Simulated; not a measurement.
# S2KCr, PBE: a self-consistent calculation at fixed positions

Program: an electronic-structure code (development build), plane waves with its own PAW datasets. The cell is strained, with displaced atoms. It was generated, and needn't be a real material.

## Input

Lengths are in Å, energies in eV and positions fractional. Keys for the starting density, mixing and convergence are left out.

```yaml
crystal:
  lattice:
    - [3.624976, -0.148196, -0.010879]
    - [-1.940829, 3.233859, -0.015142]
    - [0.064352, -2.152835, 7.191577]
  atoms:
    - { symbol: S, position: [0.303435, 0.535973, 0.838743] }
    - { symbol: S, position: [0.71802, 0.42336, 0.163094] }
    - { symbol: K, position: [0.4698, 0.981265, 0.517542] }
    - { symbol: Cr, position: [0.003701, 9.5e-05, 0.984683] }
kpoints:
  mp_grid: { grid: [6, 6, 3], shift: [0.5, 0.0, 0.0] }
magnetization:
  spin_polarized: false
scf:
  occupations: { method: fermi_dirac, width: 0.135 }
  lower_state_search: "off"
hamiltonian:
  pseudopotentials: { kind: paw }
  xc: pbe
basis:
  ecutwfc: 420
```

## Result

- Free energy: -6721.9830 eV per cell, -1680.4957 eV per atom (its zero depends on the PAW datasets)
- Energy extrapolated to zero smearing: -6721.8136 eV per cell
- Valence electrons: 35
- k-points at the start of the run: 54
- Spin: not polarised

Electrons near each atom are the smooth valence density's integral over a sphere (radii in Å: S 1.32, K 1.40, Cr 1.40). The spheres may overlap, only waves up to 11 Å⁻¹ are summed, and the values aren't ionic charges.

| Atom | Electrons |
|---|---|
| S 1 | 5.52 |
| S 2 | 5.36 |
| K 3 | 7.87 |
| Cr 4 | 13.57 |

Long-wave Fourier components of the smooth valence density, as its integral over the cell times exp(-iG·r), in electrons:

| h k l | d, Å | Re | Im |
|---|---|---|---|
| 0 0 1 | 7.177 | 10.5 | 2.05 |
| 0 0 2 | 3.589 | 12.5 | 0.75 |
| 1 -1 0 | 3.216 | 3.96 | -0.50 |
| 0 1 -1 | 3.124 | 3.36 | -2.27 |
| 1 -1 1 | 3.115 | 9.82 | 1.57 |
| 0 1 0 | 3.014 | 9.44 | -0.07 |
| 1 0 0 | 2.997 | 3.00 | -1.08 |
| 1 0 -1 | 2.928 | 9.00 | 0.66 |
| 1 -1 -1 | 2.783 | 17.1 | -0.89 |
| 0 1 -2 | 2.736 | 16.2 | 0.29 |
| 1 0 1 | 2.628 | 15.6 | 0.77 |
| 1 -1 2 | 2.597 | 0.73 | 2.79 |
| 0 1 1 | 2.527 | 1.15 | 0.36 |
| 1 0 -2 | 2.493 | 1.57 | -3.25 |

This state isn't known to be the ground state.
